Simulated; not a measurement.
# TaCuN2, PBE +U with spin-orbit coupling: a self-consistent calculation at fixed positions

Program: an electronic-structure code (development build), plane waves with its own PAW datasets. The cell is a slab in vacuum. It was generated, and needn't be a real material.

## Input

Lengths are in Å, energies in eV and positions fractional. Keys for the starting density, mixing and convergence are left out.

```yaml
crystal:
  lattice:
    - [3.084516, 0.0, 0.0]
    - [0.110674, 6.129894, 0.0]
    - [0.0, 0.0, 12.976604]
  atoms:
    - { symbol: Ta, position: [0.03877, 0.641841, 0.178967] }
    - { symbol: Cu, position: [0.542811, 0.096222, 0.181748], spin: 1, spin_axis: [0.40798, 0.67658, 0.61302] }
    - { symbol: "N", position: [0.049462, 0.668212, 0.013171] }
    - { symbol: "N", position: [0.553714, 0.444301, 0.130082] }
kpoints:
  mp_grid: { grid: [6, 3, 1], shift: [0.0, 0.5, 0.0] }
magnetization:
  noncollinear: true
  spin_orbit: true
scf:
  occupations: { method: fermi_dirac }
hamiltonian:
  pseudopotentials: { kind: paw_fr }
  xc: pbe
  hubbard:
    projectors: all-electron-ortho-atomic
    sites: [{ species: Cu, l: d, u_eff: 6.82 }]
basis:
  ecutwfc: 420
```

## Result

- Free energy: -17341.2444 eV per cell, -4335.3111 eV per atom (its zero depends on the PAW datasets)
- Energy extrapolated to zero smearing: -17341.2017 eV per cell
- Valence electrons: 42
- k-points at the start of the run: 18
- Spin: spinor wavefunctions
- Total spin moment of the cell: about (0.0, 0.0, 1.5) μB

Electrons near each atom are the smooth valence density's integral over a sphere (radii in Å: Ta 1.40, Cu 1.40, N 1.02). The spheres may overlap, only waves up to 11 Å⁻¹ are summed, and the values aren't ionic charges. The spin moments are the program's own, under a smooth weight round each atom that overlaps its neighbours', so an atom can show some of a neighbour's spin and they needn't add up to the total.

| Atom | Electrons | Spin moment (x, y, z), μB |
|---|---|---|
| Ta 1 | 11.20 | 0.01, -0.04, -0.11 |
| Cu 2 | 18.09 | 0.00, -0.01, 0.01 |
| N 3 | 4.27 | -0.03, 0.07, 1.26 |
| N 4 | 4.72 | 0.00, 0.01, 0.15 |

Eigenvalues of the Hubbard occupation matrices (spin and orbital together):

- Cu 2 3d: 0.98 0.98 0.99 0.99 0.99 0.99 1.00 1.00 1.00 1.00

Long-wave Fourier components of the smooth valence density, as the integral over the cell of the density times exp(-iG·r), in electrons:

| h k l | d, Å | Re | Im |
|---|---|---|---|
| 0 0 1 | 12.977 | 21.4 | -32.0 |
| 0 0 2 | 6.488 | -14.1 | -27.3 |
| 0 1 0 | 6.130 | 1.37 | 0.60 |
| 0 1 1 | 5.543 | -4.61 | -1.89 |
| 0 1 -1 | 5.543 | 0.75 | 6.22 |
| 0 1 2 | 4.456 | -9.65 | 3.86 |
| 0 1 -2 | 4.456 | -4.75 | 6.99 |
| 0 0 3 | 4.325 | -23.9 | 3.06 |
| 0 1 3 | 3.534 | -5.41 | 12.0 |
| 0 1 -3 | 3.534 | -7.66 | 1.44 |
| 0 0 4 | 3.244 | -4.03 | 21.3 |
| 1 0 0 | 3.084 | -7.94 | 2.47 |
| 0 2 0 | 3.065 | 4.86 | -20.8 |
| 1 0 1 | 3.000 | 0.73 | 10.0 |

This state isn't known to be the ground state.
